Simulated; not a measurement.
# Bi4Hf2S6, r2SCAN: a self-consistent calculation at fixed positions

Program: an electronic-structure code (development build), plane waves with its own PAW datasets. The cell is a known structure type with other elements put in, then strained and with its atoms displaced. It was generated, and needn't be a real material.

## Input

Lengths are in Å, energies in eV and positions fractional. Keys for the starting density, mixing and convergence are left out.

```yaml
crystal:
  lattice:
    - [7.779647, -0.095213, -0.032131]
    - [-0.045318, 3.773779, -0.005698]
    - [-1.352883, 0.000585, 10.243104]
  atoms:
    - { symbol: Bi, position: [0.098806, 0.241599, 0.690873] }
    - { symbol: Bi, position: [0.894243, 0.746942, 0.327217] }
    - { symbol: Bi, position: [0.725917, 0.245432, 0.003346] }
    - { symbol: Bi, position: [0.268449, 0.764993, 0.00429] }
    - { symbol: Hf, position: [0.371782, 0.260369, 0.331041] }
    - { symbol: Hf, position: [0.60631, 0.679255, 0.649041] }
    - { symbol: S, position: [0.142933, 0.255564, 0.186668] }
    - { symbol: S, position: [0.89018, 0.796003, 0.817015] }
    - { symbol: S, position: [0.447854, 0.253937, 0.815625] }
    - { symbol: S, position: [0.524259, 0.74226, 0.203258] }
    - { symbol: S, position: [0.693783, 0.266457, 0.531382] }
    - { symbol: S, position: [0.33565, 0.650666, 0.474105] }
kpoints:
  mp_grid: { grid: [3, 5, 2], shift: [0.0, 0.5, 0.5] }
magnetization:
  spin_polarized: false
scf:
  occupations: { method: fermi_dirac }
  lower_state_search: "off"
hamiltonian:
  pseudopotentials: { kind: paw }
  xc: r2scan
basis:
  ecutwfc: 500
```

## Result

- Free energy: -86549.3887 eV per cell, -7212.4491 eV per atom (its zero depends on the PAW datasets)
- Energy extrapolated to zero smearing: -86549.2684 eV per cell
- Valence electrons: 148
- k-points at the start of the run: 15
- Spin: not polarised

Electrons near each atom are the smooth valence density's integral over a sphere (radii in Å: Bi 1.40, Hf 1.40, S 1.32). The spheres may overlap, only waves up to 11 Å⁻¹ are summed, and the values aren't ionic charges.

| Atom | Electrons |
|---|---|
| Bi 1 | 12.67 |
| Bi 2 | 12.65 |
| Bi 3 | 12.64 |
| Bi 4 | 12.65 |
| Hf 5 | 24.45 |
| Hf 6 | 24.08 |
| S 7 | 5.57 |
| S 8 | 5.26 |
| S 9 | 5.29 |
| S 10 | 5.38 |
| S 11 | 5.66 |
| S 12 | 5.74 |

Long-wave Fourier components of the smooth valence density, as its integral over the cell times exp(-iG·r), in electrons:

| h k l | d, Å | Re | Im |
|---|---|---|---|
| 0 0 1 | 10.237 | -13.2 | -1.82 |
| 1 0 0 | 7.707 | -25.1 | -3.28 |
| 1 0 -1 | 6.600 | 29.3 | -3.72 |
| 1 0 1 | 5.793 | -7.75 | -0.98 |
| 0 0 2 | 5.119 | -14.7 | -0.95 |
| 1 0 -2 | 4.557 | -18.2 | 1.70 |
| 1 0 2 | 4.021 | 12.6 | 9.97 |
| 2 0 0 | 3.853 | -7.91 | 2.23 |
| 2 0 -1 | 3.779 | -58.0 | -6.33 |
| 0 1 0 | 3.773 | -10.2 | -2.83 |
| 0 1 -1 | 3.544 | 21.6 | 1.96 |
| 0 1 1 | 3.537 | -3.35 | -5.27 |
| 2 0 1 | 3.456 | 23.5 | 5.79 |
| 1 -1 0 | 3.422 | 27.2 | -2.86 |

This state isn't known to be the ground state.
